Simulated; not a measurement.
# Er2Ni2Sb2, PBEsol: a self-consistent calculation at fixed positions

Program: an electronic-structure code (development build), plane waves with its own PAW datasets. The cell is strained, with displaced atoms. It was generated, and needn't be a real material.

## Input

Lengths are in Å, energies in eV and positions fractional. Keys for the starting density, mixing and convergence are left out.

```yaml
crystal:
  lattice:
    - [-2.979959, 0.011444, 3.085729]
    - [2.945322, 0.056577, 3.051092]
    - [0.045133, 6.214671, 0.068021]
  atoms:
    - { symbol: Er, position: [0.02446, 0.975591, 0.507782] }
    - { symbol: Er, position: [0.522424, 0.488593, 0.98878] }
    - { symbol: Ni, position: [0.979903, 0.470505, 0.202179] }
    - { symbol: Ni, position: [0.501804, 0.020695, 0.763449] }
    - { symbol: Sb, position: [0.956624, 0.980161, 0.014121] }
    - { symbol: Sb, position: [0.456154, 0.467696, 0.498203] }
kpoints:
  mp_grid: { grid: [4, 4, 3], shift: [0.5, 0.5, 0.0] }
magnetization:
  spin_polarized: false
scf:
  occupations: { method: fermi_dirac, width: 0.086 }
  lower_state_search: "off"
hamiltonian:
  pseudopotentials: { kind: paw }
  xc: pbesol
basis:
  ecutwfc: 420
```

## Result

- Free energy: -48373.9470 eV per cell, -8062.3245 eV per atom (its zero depends on the PAW datasets)
- Energy extrapolated to zero smearing: -48373.4700 eV per cell
- Valence electrons: 110
- k-points at the start of the run: 24
- Spin: not polarised

Electrons near each atom are the smooth valence density's integral over a sphere (radii in Å: Er 1.40, Ni 1.38, Sb 1.40). The spheres may overlap, only waves up to 11 Å⁻¹ are summed, and the values aren't ionic charges.

| Atom | Electrons |
|---|---|
| Er 1 | 20.25 |
| Er 2 | 20.47 |
| Ni 3 | 18.13 |
| Ni 4 | 18.07 |
| Sb 5 | 13.53 |
| Sb 6 | 13.39 |

Long-wave Fourier components of the smooth valence density, as its integral over the cell times exp(-iG·r), in electrons:

| h k l | d, Å | Re | Im |
|---|---|---|---|
| 0 0 1 | 6.213 | 6.32 | 1.74 |
| 1 0 0 | 4.287 | -0.18 | 1.89 |
| 0 1 0 | 4.237 | 0.09 | -4.35 |
| 0 1 1 | 3.544 | -15.6 | 25.9 |
| 1 0 1 | 3.536 | -7.40 | -18.9 |
| 1 0 -1 | 3.521 | -11.0 | 40.3 |
| 0 1 -1 | 3.459 | -14.3 | -28.2 |
| 0 0 2 | 3.107 | 22.6 | -6.29 |
| 1 1 0 | 3.068 | 19.1 | 4.36 |
| 1 -1 0 | 2.962 | 18.3 | -6.26 |
| 1 1 1 | 2.775 | -9.93 | -2.73 |
| 1 1 -1 | 2.727 | 0.70 | -2.44 |
| 1 -1 -1 | 2.690 | -7.44 | 1.62 |
| 1 -1 1 | 2.658 | -1.94 | 2.18 |

This state isn't known to be the ground state.
